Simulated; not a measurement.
# Yb4Ge4Ni4, PBE: a self-consistent calculation at fixed positions

Program: an electronic-structure code (development build), plane waves with its own PAW datasets. The cell is disordered. It was generated, and needn't be a real material.

## Input

Lengths are in Å, energies in eV and positions fractional. Keys for the starting density, mixing and convergence are left out.

```yaml
crystal:
  lattice:
    - [6.837849, 0.449696, 0.167858]
    - [0.475071, 5.262953, -1.487486]
    - [0.687231, 0.934059, 6.138657]
  atoms:
    - { symbol: Yb, position: [0.245122, 0.68753, 0.604991] }
    - { symbol: Yb, position: [0.478715, 0.15998, 0.635471] }
    - { symbol: Yb, position: [0.594291, 0.731465, 0.236553] }
    - { symbol: Yb, position: [0.832132, 0.962572, 0.869014] }
    - { symbol: Ge, position: [0.105343, 0.647917, 0.03573] }
    - { symbol: Ge, position: [0.946745, 0.573651, 0.377638] }
    - { symbol: Ge, position: [0.86536, 0.024136, 0.427712] }
    - { symbol: Ge, position: [0.265357, 0.994166, 0.980439] }
    - { symbol: Ni, position: [0.590629, 0.604246, 0.79293] }
    - { symbol: Ni, position: [0.347235, 0.38089, 0.17442] }
    - { symbol: Ni, position: [0.201483, 0.081425, 0.365529] }
    - { symbol: Ni, position: [0.07175, 0.309658, 0.77615] }
kpoints:
  mp_grid: { grid: [3, 4, 3], shift: [0.5, 0.5, 0.5] }
magnetization:
  spin_polarized: false
scf:
  occupations: { method: fermi_dirac }
  lower_state_search: "off"
hamiltonian:
  pseudopotentials: { kind: paw }
  xc: pbe
basis:
  ecutwfc: 420
```

## Result

- Free energy: -95717.7948 eV per cell, -7976.4829 eV per atom (its zero depends on the PAW datasets)
- Energy extrapolated to zero smearing: -95717.5454 eV per cell
- Valence electrons: 224
- k-points at the start of the run: 18
- Spin: not polarised

Electrons near each atom are the smooth valence density's integral over a sphere (radii in Å: Yb 1.40, Ge 1.40, Ni 1.38). The spheres may overlap, only waves up to 11 Å⁻¹ are summed, and the values aren't ionic charges.

| Atom | Electrons |
|---|---|
| Yb 1 | 22.32 |
| Yb 2 | 22.25 |
| Yb 3 | 22.18 |
| Yb 4 | 22.19 |
| Ge 5 | 13.33 |
| Ge 6 | 13.07 |
| Ge 7 | 13.14 |
| Ge 8 | 13.23 |
| Ni 9 | 17.37 |
| Ni 10 | 17.58 |
| Ni 11 | 17.75 |
| Ni 12 | 17.57 |

Long-wave Fourier components of the smooth valence density, as the integral over the cell of the density times exp(-iG·r), in electrons:

| h k l | d, Å | Re | Im |
|---|---|---|---|
| 1 0 0 | 6.694 | -2.56 | -28.7 |
| 0 0 1 | 6.125 | -6.65 | 13.4 |
| 0 1 0 | 5.383 | 10.4 | 16.7 |
| 1 0 1 | 4.936 | -2.95 | 8.03 |
| 1 1 0 | 4.571 | -13.0 | 8.32 |
| 0 1 -1 | 4.348 | -17.1 | 1.97 |
| 1 0 -1 | 4.192 | 7.40 | 4.39 |
| 1 -1 0 | 3.898 | 27.8 | 14.2 |
| 0 1 1 | 3.794 | 6.32 | 15.0 |
| 1 1 -1 | 3.672 | 8.63 | -16.2 |
| 1 1 1 | 3.654 | -13.0 | 14.2 |
| 1 -1 1 | 3.622 | 11.3 | -8.66 |
| 2 0 0 | 3.347 | -5.62 | -8.02 |
| 2 0 1 | 3.161 | -0.04 | 1.34 |

This state isn't known to be the ground state. Spin polarisation was switched off, and a magnetic state may lie much lower.
